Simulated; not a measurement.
# La2S2F2, r2SCAN: a self-consistent calculation at fixed positions

Program: an electronic-structure code (development build), plane waves with its own PAW datasets. The cell is strained, with displaced atoms. It was generated, and needn't be a real material.

## Input

Lengths are in Å, energies in eV and positions fractional. Keys for the starting density, mixing and convergence are left out.

```yaml
crystal:
  lattice:
    - [4.04486, -0.001735, -0.00083]
    - [-0.001735, 4.016839, -0.003687]
    - [-0.001437, -0.006386, 6.980001]
  atoms:
    - { symbol: La, position: [0.263594, 0.290923, 0.243805] }
    - { symbol: La, position: [0.769297, 0.711286, 0.77502] }
    - { symbol: S, position: [0.2276, 0.293516, 0.653586] }
    - { symbol: S, position: [0.72179, 0.764706, 0.349389] }
    - { symbol: F, position: [0.754217, 0.276471, 0.026777] }
    - { symbol: F, position: [0.214169, 0.768433, 0.025712] }
kpoints:
  mp_grid: { grid: [5, 5, 3], shift: [0.0, 0.5, 0.5] }
magnetization:
  spin_polarized: false
scf:
  occupations: { method: fermi_dirac }
  lower_state_search: "off"
hamiltonian:
  pseudopotentials: { kind: paw }
  xc: r2scan
basis:
  ecutwfc: 500
```

## Result

- Free energy: -15974.8656 eV per cell, -2662.4776 eV per atom (its zero depends on the PAW datasets)
- Energy extrapolated to zero smearing: -15974.8656 eV per cell
- Valence electrons: 48
- k-points at the start of the run: 38
- Spin: not polarised

Electrons near each atom are the smooth valence density's integral over a sphere (radii in Å: La 1.40, S 1.32, F 0.96). The spheres may overlap, only waves up to 11 Å⁻¹ are summed, and the values aren't ionic charges.

| Atom | Electrons |
|---|---|
| La 1 | 8.15 |
| La 2 | 8.13 |
| S 3 | 5.49 |
| S 4 | 5.47 |
| F 5 | 6.75 |
| F 6 | 6.75 |

Long-wave Fourier components of the smooth valence density, as its integral over the cell times exp(-iG·r), in electrons:

| h k l | d, Å | Re | Im |
|---|---|---|---|
| 0 0 1 | 6.980 | 8.85 | -2.31 |
| 1 0 0 | 4.045 | 1.62 | 0.11 |
| 0 1 0 | 4.017 | -3.98 | 0.22 |
| 1 0 -1 | 3.500 | 5.95 | -1.05 |
| 1 0 1 | 3.499 | -2.68 | 2.36 |
| 0 0 2 | 3.490 | -0.87 | -2.61 |
| 0 1 -1 | 3.484 | 4.01 | 1.38 |
| 0 1 1 | 3.479 | -4.34 | -0.42 |
| 1 -1 0 | 2.851 | 1.29 | -1.53 |
| 1 1 0 | 2.849 | -1.40 | 0.44 |
| 1 0 -2 | 2.643 | 6.10 | 1.29 |
| 1 0 2 | 2.642 | -3.83 | -0.56 |
| 1 -1 1 | 2.641 | -10.4 | -2.04 |
| 1 1 -1 | 2.639 | 10.8 | 1.33 |

This state isn't known to be the ground state.
